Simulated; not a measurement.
# K2SBr6, r2SCAN: a self-consistent calculation at fixed positions

Program: an electronic-structure code (development build), plane waves with its own PAW datasets. The cell is a known structure type with other elements put in, then strained and with its atoms displaced. It was generated, and needn't be a real material.

## Input

Lengths are in Å, energies in eV and positions fractional. Keys for the starting density, mixing and convergence are left out.

```yaml
crystal:
  lattice:
    - [0.201246, 5.077304, 5.212927]
    - [5.157041, 0.159382, 5.254791]
    - [5.236005, 5.198132, 0.080417]
  atoms:
    - { symbol: K, position: [0.254421, 0.257758, 0.260181] }
    - { symbol: K, position: [0.735512, 0.759494, 0.761676] }
    - { symbol: S, position: [0.024393, 0.005737, 0.993363] }
    - { symbol: Br, position: [0.757967, 0.237143, 0.22855] }
    - { symbol: Br, position: [0.249269, 0.73261, 0.237732] }
    - { symbol: Br, position: [0.224224, 0.782912, 0.759021] }
    - { symbol: Br, position: [0.719876, 0.266467, 0.773679] }
    - { symbol: Br, position: [0.256008, 0.242946, 0.75678] }
    - { symbol: Br, position: [0.753075, 0.756972, 0.232062] }
kpoints:
  mp_grid: { grid: [3, 3, 3], shift: [0.5, 0.0, 0.0] }
magnetization:
  spin_polarized: false
scf:
  occupations: { method: fermi_dirac }
  lower_state_search: "off"
hamiltonian:
  pseudopotentials: { kind: paw }
  xc: r2scan
basis:
  ecutwfc: 500
```

## Result

- Free energy: -20755.4363 eV per cell, -2306.1596 eV per atom (its zero depends on the PAW datasets)
- Energy extrapolated to zero smearing: -20755.4358 eV per cell
- Valence electrons: 66
- k-points at the start of the run: 14
- Spin: not polarised

Electrons near each atom are the smooth valence density's integral over a sphere (radii in Å: K 1.40, S 1.32, Br 1.40). The spheres may overlap, only waves up to 11 Å⁻¹ are summed, and the values aren't ionic charges.

| Atom | Electrons |
|---|---|
| K 1 | 7.79 |
| K 2 | 7.79 |
| S 3 | 5.15 |
| Br 4 | 6.11 |
| Br 5 | 6.07 |
| Br 6 | 6.12 |
| Br 7 | 6.03 |
| Br 8 | 6.04 |
| Br 9 | 6.02 |

Long-wave Fourier components of the smooth valence density, as its integral over the cell times exp(-iG·r), in electrons:

| h k l | d, Å | Re | Im |
|---|---|---|---|
| 1 1 1 | 6.077 | 7.84 | -0.40 |
| 0 0 1 | 5.953 | 7.94 | 0.20 |
| 0 1 0 | 5.825 | 5.57 | -0.28 |
| 1 0 0 | 5.763 | 3.68 | -0.52 |
| 1 1 0 | 5.192 | 0.52 | 0.76 |
| 0 1 1 | 5.089 | 0.69 | 2.01 |
| 1 0 1 | 5.052 | 0.45 | 0.45 |
| 1 1 2 | 3.688 | 7.22 | -2.64 |
| 1 2 1 | 3.678 | 6.86 | -1.63 |
| 2 1 1 | 3.633 | 6.80 | -2.06 |
| 0 1 -1 | 3.609 | 6.95 | -0.87 |
| 1 0 -1 | 3.593 | 6.76 | 1.90 |
| 1 -1 0 | 3.491 | 7.18 | -1.10 |
| 2 2 1 | 3.160 | 3.34 | -0.52 |

This state isn't known to be the ground state.
